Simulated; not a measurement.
# Zn2F4, PBE: a self-consistent calculation at fixed positions

Program: an electronic-structure code (development build), plane waves with its own PAW datasets. The cell matches entry 2103615 of the Crystallography Open Database, at 1.045 times its volume per atom.

## Input

Lengths are in Å, energies in eV and positions fractional. Keys for the starting density, mixing and convergence are left out.

```yaml
crystal:
  lattice:
    - [4.772735, 0.0, 0.0]
    - [0.0, 4.772735, 0.0]
    - [0.0, 0.0, 3.179524]
  atoms:
    - { symbol: Zn, position: [0.0, 0.0, 0.0] }
    - { symbol: Zn, position: [0.5, 0.5, 0.5] }
    - { symbol: F, position: [0.3035, 0.3035, 0.0] }
    - { symbol: F, position: [0.1965, 0.8035, 0.5] }
    - { symbol: F, position: [0.6965, 0.6965, 0.0] }
    - { symbol: F, position: [0.8035, 0.1965, 0.5] }
kpoints:
  mp_grid: { grid: [4, 4, 6], shift: [0.5, 0.5, 0.5] }
magnetization:
  spin_polarized: false
scf:
  occupations: { method: fermi_dirac }
  lower_state_search: "off"
hamiltonian:
  pseudopotentials: { kind: paw }
  xc: pbe
basis:
  ecutwfc: 420
```

## Result

- Free energy: -9874.1935 eV per cell, -1645.6989 eV per atom (its zero depends on the PAW datasets)
- Energy extrapolated to zero smearing: -9874.1935 eV per cell
- Valence electrons: 52
- k-points at the start of the run: 9
- Spin: not polarised

Electrons near each atom are the smooth valence density's integral over a sphere (radii in Å: Zn 1.40, F 0.96). The spheres may overlap, only waves up to 11 Å⁻¹ are summed, and the values aren't ionic charges.

| Atom | Electrons |
|---|---|
| Zn 1 | 11.44 |
| Zn 2 | 11.44 |
| F 3 | 6.73 |
| F 4 | 6.73 |
| F 5 | 6.73 |
| F 6 | 6.73 |

Long-wave Fourier components of the smooth valence density, as its integral over the cell times exp(-iG·r), in electrons:

| h k l | d, Å | Re | Im |
|---|---|---|---|
| 1 1 0 | 3.375 | 20.1 | 0.00 |
| 1 -1 0 | 3.375 | 20.1 | 0.00 |
| 0 1 1 | 2.646 | 8.95 | 0.00 |
| 0 1 -1 | 2.646 | 8.95 | 0.00 |
| 1 0 1 | 2.646 | 8.95 | 0.00 |
| 1 0 -1 | 2.646 | 8.95 | 0.00 |
| 0 2 0 | 2.386 | 0.05 | 0.00 |
| 2 0 0 | 2.386 | 0.05 | 0.00 |
| 1 1 1 | 2.314 | -16.4 | 0.00 |
| 1 1 -1 | 2.314 | -16.4 | 0.00 |
| 1 -1 1 | 2.314 | 16.4 | 0.00 |
| 1 -1 -1 | 2.314 | 16.4 | 0.00 |
| 1 2 0 | 2.134 | 10.0 | 0.00 |
| 1 -2 0 | 2.134 | -10.0 | 0.00 |

This state isn't known to be the ground state.
